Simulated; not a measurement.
# Pr4, a composed functional: a self-consistent calculation at fixed positions

Program: an electronic-structure code (development build), plane waves with its own PAW datasets. The system is an isolated atom, molecule or cluster in a periodic box.

## Input

Lengths are in Å, energies in eV and positions fractional. Keys for the starting density, mixing and convergence are left out.

```yaml
crystal:
  lattice:
    - [13.64262, 0.0, 0.0]
    - [0.0, 13.64262, 0.0]
    - [0.0, 0.0, 13.64262]
  atoms:
    - { symbol: Pr, position: [0.5, 0.5, 0.5] }
    - { symbol: Pr, position: [0.363400902, 0.636599098, 0.363400902] }
    - { symbol: Pr, position: [0.636599098, 0.363400902, 0.363400902] }
    - { symbol: Pr, position: [0.363400902, 0.363400902, 0.636599098] }
kpoints:
  mp_grid: { grid: [1, 1, 1], shift: [0.0, 0.0, 0.0] }
magnetization:
  spin_polarized: false
scf:
  occupations: { method: gaussian, width: 0.1966 }
hamiltonian:
  pseudopotentials: { kind: paw }
  xc: { exchange: r2scan, correlation: pbesol }
basis:
  ecutwfc: 500
```

## Result

- Free energy: -27816.8605 eV per cell, -6954.2151 eV per atom (its zero depends on the PAW datasets)
- Energy extrapolated to zero smearing: -27816.3000 eV per cell
- Valence electrons: 52
- k-points at the start of the run: 1
- Spin: not polarised

Electrons near each atom are the smooth valence density's integral over a sphere (radii in Å: Pr 1.40). The spheres may overlap, only waves up to 11 Å⁻¹ are summed, and the values aren't ionic charges.

| Atom | Electrons |
|---|---|
| Pr 1 | 10.51 |
| Pr 2 | 10.37 |
| Pr 3 | 10.37 |
| Pr 4 | 10.37 |

Long-wave Fourier components of the smooth valence density, as its integral over the cell times exp(-iG·r), in electrons:

| h k l | d, Å | Re | Im |
|---|---|---|---|
| 0 0 1 | 13.643 | -36.6 | -9.38 |
| 0 1 0 | 13.643 | -36.6 | -9.38 |
| 1 0 0 | 13.643 | -36.6 | -9.38 |
| 0 1 1 | 9.647 | 33.6 | 11.7 |
| 0 1 -1 | 9.647 | 20.2 | 0.00 |
| 1 0 1 | 9.647 | 33.6 | 11.7 |
| 1 0 -1 | 9.647 | 20.2 | 0.00 |
| 1 1 0 | 9.647 | 33.6 | 11.7 |
| 1 -1 0 | 9.647 | 20.2 | 0.00 |
| 1 1 1 | 7.877 | -33.2 | -25.5 |
| 1 1 -1 | 7.877 | -16.6 | 10.6 |
| 1 -1 1 | 7.877 | -16.6 | 10.6 |
| 1 -1 -1 | 7.877 | -16.6 | -10.6 |
| 0 0 2 | 6.821 | 6.42 | 10.5 |

This state isn't known to be the ground state.
